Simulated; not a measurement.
# LiPb2O6Cl, r2SCAN: a self-consistent calculation at fixed positions

Program: an electronic-structure code (development build), plane waves with its own PAW datasets. The cell is a known structure type with other elements put in, at an estimated volume. It was generated, and needn't be a real material.

## Input

Lengths are in Å, energies in eV and positions fractional. Keys for the starting density, mixing and convergence are left out.

```yaml
crystal:
  lattice:
    - [5.601768, 0.0, 0.0]
    - [-2.800884, 4.851277, 0.0]
    - [0.0, 0.0, 7.860761]
  atoms:
    - { symbol: Li, position: [0.0, 0.0, 0.0] }
    - { symbol: Pb, position: [0.3333, 0.6667, 0.0] }
    - { symbol: Pb, position: [0.6667, 0.3333, 0.0] }
    - { symbol: O, position: [0.0, 0.63615, 0.1334] }
    - { symbol: O, position: [0.36385, 0.36385, 0.1334] }
    - { symbol: O, position: [0.63615, 0.0, 0.1334] }
    - { symbol: O, position: [0.36385, 0.0, 0.8666] }
    - { symbol: O, position: [0.63615, 0.63615, 0.8666] }
    - { symbol: O, position: [0.0, 0.36385, 0.8666] }
    - { symbol: Cl, position: [0.0, 0.0, 0.5] }
kpoints:
  mp_grid: { grid: [4, 4, 3], shift: [0.0, 0.0, 0.5] }
magnetization:
  spin_polarized: false
scf:
  occupations: { method: fermi_dirac }
  lower_state_search: "off"
hamiltonian:
  pseudopotentials: { kind: paw }
  xc: r2scan
basis:
  ecutwfc: 500
```

## Result

- Free energy: -28527.1370 eV per cell, -2852.7137 eV per atom (its zero depends on the PAW datasets)
- Energy extrapolated to zero smearing: -28526.8461 eV per cell
- Valence electrons: 74
- k-points at the start of the run: 17
- Spin: not polarised

Electrons near each atom are the smooth valence density's integral over a sphere (radii in Å: Li 1.40, Pb 1.40, O 0.95, Cl 1.28). The spheres may overlap, only waves up to 11 Å⁻¹ are summed, and the values aren't ionic charges.

| Atom | Electrons |
|---|---|
| Li 1 | 2.74 |
| Pb 2 | 12.55 |
| Pb 3 | 12.55 |
| O 4 | 5.59 |
| O 5 | 5.59 |
| O 6 | 5.59 |
| O 7 | 5.59 |
| O 8 | 5.59 |
| O 9 | 5.59 |
| Cl 10 | 5.81 |

Long-wave Fourier components of the smooth valence density, as its integral over the cell times exp(-iG·r), in electrons:

| h k l | d, Å | Re | Im |
|---|---|---|---|
| 0 0 1 | 7.861 | 44.1 | 0.00 |
| 0 1 0 | 4.851 | -6.20 | 0.00 |
| 1 0 0 | 4.851 | -6.20 | 0.00 |
| 1 -1 0 | 4.851 | -6.21 | 0.00 |
| 0 1 1 | 4.128 | -14.2 | 0.00 |
| 0 1 -1 | 4.128 | -14.2 | 0.00 |
| 1 0 1 | 4.128 | -14.2 | 0.00 |
| 1 0 -1 | 4.128 | -14.2 | 0.00 |
| 1 -1 1 | 4.128 | -14.3 | 0.00 |
| 1 -1 -1 | 4.128 | -14.3 | 0.00 |
| 0 0 2 | 3.930 | 21.9 | 0.00 |
| 0 1 2 | 3.054 | -1.91 | 0.00 |
| 0 1 -2 | 3.054 | -1.91 | 0.00 |
| 1 0 2 | 3.054 | -1.91 | 0.00 |

This state isn't known to be the ground state.
